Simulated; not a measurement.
# Er2RhIn, a composed functional: a self-consistent calculation at fixed positions

Program: an electronic-structure code (development build), plane waves with its own PAW datasets. The cell is a known structure type with other elements put in, then strained and with its atoms displaced. It was generated, and needn't be a real material.

## Input

Lengths are in Å, energies in eV and positions fractional. Keys for the starting density, mixing and convergence are left out.

```yaml
crystal:
  lattice:
    - [3.480172, -0.017105, -0.050652]
    - [-0.017105, 3.474869, -0.009668]
    - [-0.110311, -0.021056, 7.50292]
  atoms:
    - { symbol: Er, position: [0.497292, 0.481232, 0.226699] }
    - { symbol: Er, position: [0.511142, 0.474651, 0.788786] }
    - { symbol: Rh, position: [0.990535, 0.01606, 0.991755] }
    - { symbol: In, position: [0.016158, 0.008295, 0.502388] }
kpoints:
  mp_grid: { grid: [5, 5, 3], shift: [0.5, 0.5, 0.0] }
magnetization:
  spin_polarized: false
scf:
  occupations: { method: gaussian, width: 0.0324 }
  lower_state_search: "off"
hamiltonian:
  pseudopotentials: { kind: paw }
  xc: { exchange: { rpbe: 0.21, b88: 0.79 }, correlation: pbe }
basis:
  ecutwfc: 420
```

## Result

- Free energy: -36262.5597 eV per cell, -9065.6399 eV per atom (its zero depends on the PAW datasets)
- Energy extrapolated to zero smearing: -36262.5405 eV per cell
- Valence electrons: 74
- k-points at the start of the run: 38
- Spin: not polarised

Electrons near each atom are the smooth valence density's integral over a sphere (radii in Å: Er 1.40, Rh 1.40, In 1.40). The spheres may overlap, only waves up to 11 Å⁻¹ are summed, and the values aren't ionic charges.

| Atom | Electrons |
|---|---|
| Er 1 | 20.08 |
| Er 2 | 20.14 |
| Rh 3 | 16.22 |
| In 4 | 11.53 |

Long-wave Fourier components of the smooth valence density, as its integral over the cell times exp(-iG·r), in electrons:

| h k l | d, Å | Re | Im |
|---|---|---|---|
| 0 0 1 | 7.500 | 11.8 | 0.62 |
| 0 0 2 | 3.750 | -8.87 | 4.03 |
| 1 0 0 | 3.479 | -11.2 | 0.69 |
| 0 1 0 | 3.475 | -10.9 | -6.07 |
| 1 0 -1 | 3.192 | -1.22 | 0.69 |
| 0 1 -1 | 3.160 | -3.15 | -2.62 |
| 0 1 1 | 3.146 | -1.89 | -0.51 |
| 1 0 1 | 3.121 | -3.77 | 2.68 |
| 1 0 -2 | 2.589 | 40.4 | 0.87 |
| 0 1 -2 | 2.556 | 38.5 | 3.53 |
| 0 1 2 | 2.542 | 39.5 | 0.49 |
| 1 0 2 | 2.514 | 38.2 | -2.22 |
| 0 0 3 | 2.500 | -11.4 | 3.72 |
| 1 -1 0 | 2.471 | 39.8 | -3.02 |

This state isn't known to be the ground state.
